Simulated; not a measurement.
# ZnO6, r2SCAN: a self-consistent calculation at fixed positions

Program: an electronic-structure code (development build), plane waves with its own PAW datasets. The system is an isolated atom, molecule or cluster in a periodic box.

## Input

Lengths are in Å, energies in eV and positions fractional. Keys for the starting density, mixing and convergence are left out.

```yaml
crystal:
  lattice:
    - [12.524919, 0.0, 0.0]
    - [0.0, 12.907826, 0.0]
    - [0.0, 0.0, 12.726132]
  atoms:
    - { symbol: Zn, position: [0.502011871, 0.49749651, 0.494848768], spin: 0.2857 }
    - { symbol: O, position: [0.557952089, 0.380698742, 0.509650403], spin: 0.2857 }
    - { symbol: O, position: [0.380780264, 0.444321577, 0.53082762], spin: 0.2857 }
    - { symbol: O, position: [0.439734918, 0.619301258, 0.491779366], spin: 0.2857 }
    - { symbol: O, position: [0.619219736, 0.545406257, 0.469983483], spin: 0.2857 }
    - { symbol: O, position: [0.478786907, 0.478956667, 0.371100283], spin: 0.2857 }
    - { symbol: O, position: [0.520680853, 0.522666622, 0.628899717], spin: 0.2857 }
kpoints:
  mp_grid: { grid: [1, 1, 1], shift: [0.0, 0.0, 0.0] }
magnetization:
  spin_polarized: true
scf:
  occupations: { method: fermi_dirac }
hamiltonian:
  pseudopotentials: { kind: paw }
  xc: r2scan
basis:
  ecutwfc: 500
```

## Result

- Free energy: -6708.2228 eV per cell, -958.3175 eV per atom (its zero depends on the PAW datasets)
- Energy extrapolated to zero smearing: -6708.2220 eV per cell
- Valence electrons: 48
- k-points at the start of the run: 1
- Spin: collinear
- Total spin moment of the cell: about 0.0 μB

Electrons near each atom are the smooth valence density's integral over a sphere (radii in Å: Zn 1.40, O 0.95). The spheres may overlap, only waves up to 11 Å⁻¹ are summed, and the values aren't ionic charges. The spin moments are the program's own, from other spheres that don't overlap.

| Atom | Electrons | Spin moment, μB |
|---|---|---|
| Zn 1 | 15.94 | -0.04 |
| O 2 | 5.37 | -0.99 |
| O 3 | 5.33 | 0.95 |
| O 4 | 5.30 | 1.05 |
| O 5 | 5.42 | -0.93 |
| O 6 | 5.43 | -0.92 |
| O 7 | 5.31 | 1.00 |

Long-wave Fourier components of the smooth valence density, as its integral over the cell times exp(-iG·r), in electrons:

| h k l | d, Å | Re | Im |
|---|---|---|---|
| 0 1 0 | 12.908 | -43.1 | -0.49 |
| 0 0 1 | 12.726 | -43.0 | -0.28 |
| 1 0 0 | 12.525 | -42.8 | 0.04 |
| 0 1 1 | 9.062 | 38.3 | 0.81 |
| 0 1 -1 | 9.062 | 38.4 | 0.17 |
| 1 1 0 | 8.989 | 38.7 | 0.26 |
| 1 -1 0 | 8.989 | 38.3 | -0.54 |
| 1 0 1 | 8.927 | 38.3 | 0.23 |
| 1 0 -1 | 8.927 | 38.0 | -0.34 |
| 1 1 1 | 7.342 | -34.3 | -0.62 |
| 1 1 -1 | 7.342 | -34.4 | 0.10 |
| 1 -1 1 | 7.342 | -34.1 | 0.28 |
| 1 -1 -1 | 7.342 | -33.3 | 0.82 |
| 0 2 0 | 6.454 | 31.2 | 0.81 |

This state isn't known to be the ground state.
